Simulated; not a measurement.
# BaF3H, BLYP: a self-consistent calculation at fixed positions

Program: an electronic-structure code (development build), plane waves with its own PAW datasets. The cell is a known structure type with other elements put in, at an estimated volume. It was generated, and needn't be a real material.

## Input

Lengths are in Å, energies in eV and positions fractional. Keys for the starting density, mixing and convergence are left out.

```yaml
crystal:
  lattice:
    - [4.146439, 0.0, 0.0]
    - [0.0, 4.146439, 0.0]
    - [0.0, 0.0, 4.146439]
  atoms:
    - { symbol: Ba, position: [0.5, 0.5, 0.5] }
    - { symbol: F, position: [0.5, 0.0, 0.0] }
    - { symbol: F, position: [0.0, 0.5, 0.0] }
    - { symbol: F, position: [0.0, 0.0, 0.5] }
    - { symbol: H, position: [0.0, 0.0, 0.0] }
kpoints:
  mp_grid: { grid: [4, 4, 4], shift: [0.0, 0.0, 0.0] }
magnetization:
  spin_polarized: false
scf:
  occupations: { method: fermi_dirac }
  lower_state_search: "off"
hamiltonian:
  pseudopotentials: { kind: paw }
  xc: blyp
basis:
  ecutwfc: 420
```

## Result

- Free energy: -8419.9214 eV per cell, -1683.9843 eV per atom (its zero depends on the PAW datasets)
- Energy extrapolated to zero smearing: -8419.9213 eV per cell
- Valence electrons: 32
- k-points at the start of the run: 10
- Spin: not polarised

Electrons near each atom are the smooth valence density's integral over a sphere (radii in Å: Ba 1.40, F 0.96, H 0.66). The spheres may overlap, only waves up to 11 Å⁻¹ are summed, and the values aren't ionic charges.

| Atom | Electrons |
|---|---|
| Ba 1 | 7.28 |
| F 2 | 6.63 |
| F 3 | 6.63 |
| F 4 | 6.63 |
| H 5 | 0.26 |

Long-wave Fourier components of the smooth valence density, as its integral over the cell times exp(-iG·r), in electrons:

| h k l | d, Å | Re | Im |
|---|---|---|---|
| 0 0 1 | 4.146 | 1.46 | 0.00 |
| 0 1 0 | 4.146 | 1.46 | 0.00 |
| 1 0 0 | 4.146 | 1.46 | 0.00 |
| 0 1 1 | 2.932 | -1.78 | 0.00 |
| 0 1 -1 | 2.932 | -1.78 | 0.00 |
| 1 0 1 | 2.932 | -1.78 | 0.00 |
| 1 0 -1 | 2.932 | -1.78 | 0.00 |
| 1 1 0 | 2.932 | -1.78 | 0.00 |
| 1 -1 0 | 2.932 | -1.78 | 0.00 |
| 1 1 1 | 2.394 | -16.0 | 0.00 |
| 1 1 -1 | 2.394 | -16.0 | 0.00 |
| 1 -1 1 | 2.394 | -16.0 | 0.00 |
| 1 -1 -1 | 2.394 | -16.0 | 0.00 |
| 0 0 2 | 2.073 | 13.7 | 0.00 |

This state isn't known to be the ground state.
